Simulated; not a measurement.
# PdF2, r2SCAN50: a self-consistent calculation at fixed positions

Program: an electronic-structure code (development build), plane waves with its own PAW datasets. The system is an isolated atom, molecule or cluster in a periodic box.

## Input

Lengths are in Å, energies in eV and positions fractional. Keys for the starting density, mixing and convergence are left out.

```yaml
crystal:
  lattice:
    - [14.287552, 0.0, 0.0]
    - [0.0, 14.287552, 0.0]
    - [0.0, 0.0, 14.287552]
  atoms:
    - { symbol: Pd, position: [0.5, 0.5, 0.5], spin: 1 }
    - { symbol: F, position: [0.61554811, 0.5, 0.580159251] }
    - { symbol: F, position: [0.38445189, 0.5, 0.580159251] }
kpoints:
  mp_grid: { grid: [1, 1, 1], shift: [0, 0, 0] }
magnetization:
  spin_polarized: true
scf:
  occupations: { method: fermi_dirac }
hamiltonian:
  pseudopotentials: { kind: paw }
  xc: r2scan50
basis:
  ecutwfc: 500
```

## Result

- Free energy: -8596.8435 eV per cell, -2865.6145 eV per atom (its zero depends on the PAW datasets)
- Energy extrapolated to zero smearing: -8596.8435 eV per cell
- Valence electrons: 32
- k-points at the start of the run: 1
- Spin: collinear
- Total spin moment of the cell: about 2.0 μB

Electrons near each atom are the smooth valence density's integral over a sphere (radii in Å: Pd 1.40, F 0.96). The spheres may overlap, only waves up to 11 Å⁻¹ are summed, and the values aren't ionic charges. The spin moments are the program's own, from other spheres that don't overlap.

| Atom | Electrons | Spin moment, μB |
|---|---|---|
| Pd 1 | 16.75 | 1.24 |
| F 2 | 6.69 | 0.21 |
| F 3 | 6.69 | 0.21 |

Long-wave Fourier components of the smooth valence density, as its integral over the cell times exp(-iG·r), in electrons:

| h k l | d, Å | Re | Im |
|---|---|---|---|
| 0 0 1 | 14.288 | -29.6 | 7.15 |
| 0 1 0 | 14.288 | -31.5 | 0.00 |
| 1 0 0 | 14.288 | -27.7 | 0.00 |
| 0 1 1 | 10.103 | 29.2 | -7.04 |
| 0 1 -1 | 10.103 | 29.2 | 7.04 |
| 1 0 1 | 10.103 | 25.9 | -5.28 |
| 1 0 -1 | 10.103 | 25.9 | 5.28 |
| 1 1 0 | 10.103 | 27.3 | 0.00 |
| 1 -1 0 | 10.103 | 27.3 | 0.00 |
| 1 1 1 | 8.249 | -25.5 | 5.20 |
| 1 1 -1 | 8.249 | -25.5 | -5.20 |
| 1 -1 1 | 8.249 | -25.5 | 5.20 |
| 1 -1 -1 | 8.249 | -25.5 | -5.20 |
| 0 0 2 | 7.144 | 23.4 | -12.0 |

This state isn't known to be the ground state.
